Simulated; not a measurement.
# Y2C2I2, r2SCAN with spin-orbit coupling: a self-consistent calculation at fixed positions

Program: an electronic-structure code (development build), plane waves with its own PAW datasets. The cell matches entry 8103927 of the Crystallography Open Database, at 0.989 times its volume per atom.

## Input

Lengths are in Å, energies in eV and positions fractional. Keys for the starting density, mixing and convergence are left out.

```yaml
crystal:
  lattice:
    - [0.0, 3.851675, 0.0]
    - [3.573709, -1.925837, 0.0]
    - [0.539284, 0.0, -10.359392]
  atoms:
    - { symbol: "Y", position: [0.147, 0.294, 0.864] }
    - { symbol: "Y", position: [0.853, 0.706, 0.136] }
    - { symbol: C, position: [0.42366, 0.84732, 0.9694] }
    - { symbol: C, position: [0.57634, 0.15268, 0.0306] }
    - { symbol: I, position: [0.1707, 0.3414, 0.3324] }
    - { symbol: I, position: [0.8293, 0.6586, 0.6676] }
kpoints:
  mp_grid: { grid: [5, 5, 2], shift: [0.0, 0.0, 0.0] }
magnetization:
  noncollinear: true
  spin_orbit: true
scf:
  occupations: { method: gaussian, width: 0.1188 }
hamiltonian:
  pseudopotentials: { kind: paw_fr }
  xc: r2scan
basis:
  ecutwfc: 500
```

## Result

- Free energy: -23251.6983 eV per cell, -3875.2831 eV per atom (its zero depends on the PAW datasets)
- Energy extrapolated to zero smearing: -23251.6953 eV per cell
- Valence electrons: 64
- k-points at the start of the run: 50 (the crystal's symmetry wasn't imposed)
- Spin: spinor wavefunctions, with every site's spin moment under 0.01 μB

Electrons near each atom are the smooth valence density's integral over a sphere (radii in Å: Y 1.40, C 1.06, I 1.40). The spheres may overlap, only waves up to 11 Å⁻¹ are summed, and the values aren't ionic charges.

| Atom | Electrons |
|---|---|
| Y 1 | 8.93 |
| Y 2 | 8.93 |
| C 3 | 4.33 |
| C 4 | 4.33 |
| I 5 | 15.19 |
| I 6 | 15.19 |

Long-wave Fourier components of the smooth valence density, as its integral over the cell times exp(-iG·r), in electrons:

| h k l | d, Å | Re | Im |
|---|---|---|---|
| 0 0 1 | 10.359 | 4.85 | 0.00 |
| 0 0 2 | 5.180 | -10.2 | 0.00 |
| 0 1 0 | 3.569 | -13.0 | 0.00 |
| 0 0 3 | 3.453 | 17.1 | 0.00 |
| 0 1 1 | 3.430 | -1.95 | 0.00 |
| 1 0 0 | 3.390 | 13.1 | 0.00 |
| 1 -1 0 | 3.390 | 13.1 | 0.00 |
| 0 1 -1 | 3.321 | 15.2 | 0.00 |
| 1 0 1 | 3.245 | -14.2 | 0.00 |
| 1 -1 -1 | 3.245 | -14.2 | 0.00 |
| 1 0 -1 | 3.198 | 4.04 | 0.00 |
| 1 -1 1 | 3.198 | 4.04 | 0.00 |
| 0 1 2 | 3.013 | 31.4 | 0.00 |
| 0 1 -2 | 2.870 | -13.9 | 0.00 |

This state isn't known to be the ground state.
